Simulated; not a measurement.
# NiCr2S4, r2SCAN with spin-orbit coupling: a self-consistent calculation at fixed positions

Program: an electronic-structure code (development build), plane waves with its own PAW datasets. The cell is strained, with displaced atoms. It was generated, and needn't be a real material.

## Input

Lengths are in Å, energies in eV and positions fractional. Keys for the starting density, mixing and convergence are left out.

```yaml
crystal:
  lattice:
    - [-0.028042, 3.524489, -0.111247]
    - [6.067744, -0.048704, -0.068493]
    - [-2.879412, 1.966912, -5.481082]
  atoms:
    - { symbol: Ni, position: [0.520654, 0.509972, 0.044447], spin: 2, spin_axis: [-0.44324, 0.30277, -0.84372] }
    - { symbol: Cr, position: [0.203015, 0.782154, 0.525015], spin: -3, spin_axis: [-0.44324, 0.30277, -0.84372] }
    - { symbol: Cr, position: [0.780112, 0.223049, 0.492558], spin: 3, spin_axis: [-0.44324, 0.30277, -0.84372] }
    - { symbol: S, position: [0.851897, 0.488644, 0.285949] }
    - { symbol: S, position: [0.167384, 0.517299, 0.734163] }
    - { symbol: S, position: [0.350727, 0.928419, 0.229518] }
    - { symbol: S, position: [0.575733, 0.070086, 0.779973] }
kpoints:
  mp_grid: { grid: [6, 4, 4], shift: [0.0, 0.5, 0.0] }
magnetization:
  noncollinear: true
  spin_orbit: true
scf:
  occupations: { method: cold, width: 0.0104 }
hamiltonian:
  pseudopotentials: { kind: paw_fr }
  xc: r2scan
basis:
  ecutwfc: 500
```

## Result

- Free energy: -16234.5932 eV per cell, -2319.2276 eV per atom (its zero depends on the PAW datasets)
- Energy extrapolated to zero smearing: -16234.5932 eV per cell
- Valence electrons: 70
- k-points at the start of the run: 96
- Spin: spinor wavefunctions
- Total spin moment of the cell: about (-0.9, 0.6, -1.7) μB

Electrons near each atom are the smooth valence density's integral over a sphere (radii in Å: Ni 1.38, Cr 1.40, S 1.32). The spheres may overlap, only waves up to 11 Å⁻¹ are summed, and the values aren't ionic charges. The spin moments are the program's own, under a smooth weight round each atom that overlaps its neighbours', so an atom can show some of a neighbour's spin and they needn't add up to the total.

| Atom | Electrons | Spin moment (x, y, z), μB |
|---|---|---|
| Ni 1 | 17.59 | -0.57, 0.39, -1.09 |
| Cr 2 | 13.33 | 1.11, -0.76, 2.11 |
| Cr 3 | 13.34 | -1.19, 0.81, -2.27 |
| S 4 | 5.53 | -0.06, 0.04, -0.11 |
| S 5 | 5.41 | -0.05, 0.03, -0.09 |
| S 6 | 5.48 | -0.03, 0.02, -0.06 |
| S 7 | 5.43 | -0.04, 0.03, -0.07 |

Long-wave Fourier components of the smooth valence density, as the integral over the cell of the density times exp(-iG·r), in electrons:

| h k l | d, Å | Re | Im |
|---|---|---|---|
| 0 0 1 | 5.449 | -8.39 | -3.09 |
| 0 1 0 | 5.397 | -12.5 | 1.17 |
| 0 1 -1 | 5.204 | -18.0 | -3.52 |
| 1 0 1 | 3.414 | -16.0 | 4.16 |
| 1 0 0 | 3.287 | -10.3 | 0.84 |
| 0 1 1 | 3.177 | -14.8 | 4.93 |
| 1 -1 1 | 3.068 | 24.9 | -4.42 |
| 0 1 -2 | 3.059 | -12.7 | -6.37 |
| 0 2 -1 | 3.031 | 26.1 | 2.31 |
| 1 1 0 | 3.019 | 27.4 | -2.19 |
| 1 1 1 | 2.732 | -13.6 | -5.95 |
| 0 0 2 | 2.724 | 19.6 | -8.00 |
| 1 -1 2 | 2.714 | 0.71 | -6.88 |
| 0 2 0 | 2.699 | 3.47 | -1.21 |

This state isn't known to be the ground state.
